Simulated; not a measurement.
# BaPtB3, PBE: a self-consistent calculation at fixed positions

Program: an electronic-structure code (development build), plane waves with its own PAW datasets. The cell is a known structure type with other elements put in, at an estimated volume. It was generated, and needn't be a real material.

## Input

Lengths are in Å, energies in eV and positions fractional. Keys for the starting density, mixing and convergence are left out.

```yaml
crystal:
  lattice:
    - [0.0, 4.008041, 0.0]
    - [4.008041, 0.0, 0.0]
    - [2.00402, 2.00402, -4.494115]
  atoms:
    - { symbol: Ba, position: [0.0, 0.0, 0.0] }
    - { symbol: Pt, position: [0.6479, 0.6479, 0.7042] }
    - { symbol: B, position: [0.4004, 0.4004, 0.1992] }
    - { symbol: B, position: [0.7537, 0.2537, 0.4926] }
    - { symbol: B, position: [0.2537, 0.7537, 0.4926] }
kpoints:
  mp_grid: { grid: [5, 5, 4], shift: [0.5, 0.5, 0.5] }
magnetization:
  spin_polarized: false
scf:
  occupations: { method: gaussian, width: 0.1571 }
  lower_state_search: "off"
hamiltonian:
  pseudopotentials: { kind: paw }
  xc: pbe
basis:
  ecutwfc: 420
```

## Result

- Free energy: -18937.2687 eV per cell, -3787.4537 eV per atom (its zero depends on the PAW datasets)
- Energy extrapolated to zero smearing: -18937.2458 eV per cell
- Valence electrons: 37
- k-points at the start of the run: 30
- Spin: not polarised

Electrons near each atom are the smooth valence density's integral over a sphere (radii in Å: Ba 1.40, Pt 1.40, B 1.15). The spheres may overlap, only waves up to 11 Å⁻¹ are summed, and the values aren't ionic charges.

| Atom | Electrons |
|---|---|
| Ba 1 | 7.61 |
| Pt 2 | 17.34 |
| B 3 | 2.44 |
| B 4 | 2.53 |
| B 5 | 2.53 |

Long-wave Fourier components of the smooth valence density, as its integral over the cell times exp(-iG·r), in electrons:

| h k l | d, Å | Re | Im |
|---|---|---|---|
| 0 0 1 | 4.494 | -1.44 | 11.4 |
| 0 1 0 | 3.661 | -4.21 | 9.14 |
| 0 1 1 | 3.661 | -4.21 | -9.14 |
| 1 0 0 | 3.661 | -4.21 | 9.14 |
| 1 0 1 | 3.661 | -4.21 | -9.14 |
| 1 -1 0 | 2.834 | 12.1 | 0.00 |
| 1 1 1 | 2.834 | 12.1 | 0.00 |
| 0 1 2 | 2.400 | 10.1 | -2.11 |
| 0 1 -1 | 2.400 | 10.1 | 2.11 |
| 1 0 2 | 2.400 | 10.1 | -2.11 |
| 1 0 -1 | 2.400 | 10.1 | 2.11 |
| 1 1 0 | 2.397 | 1.47 | -7.34 |
| 1 1 2 | 2.397 | 1.47 | 7.34 |
| 1 -1 1 | 2.397 | 1.47 | 7.34 |

This state isn't known to be the ground state.
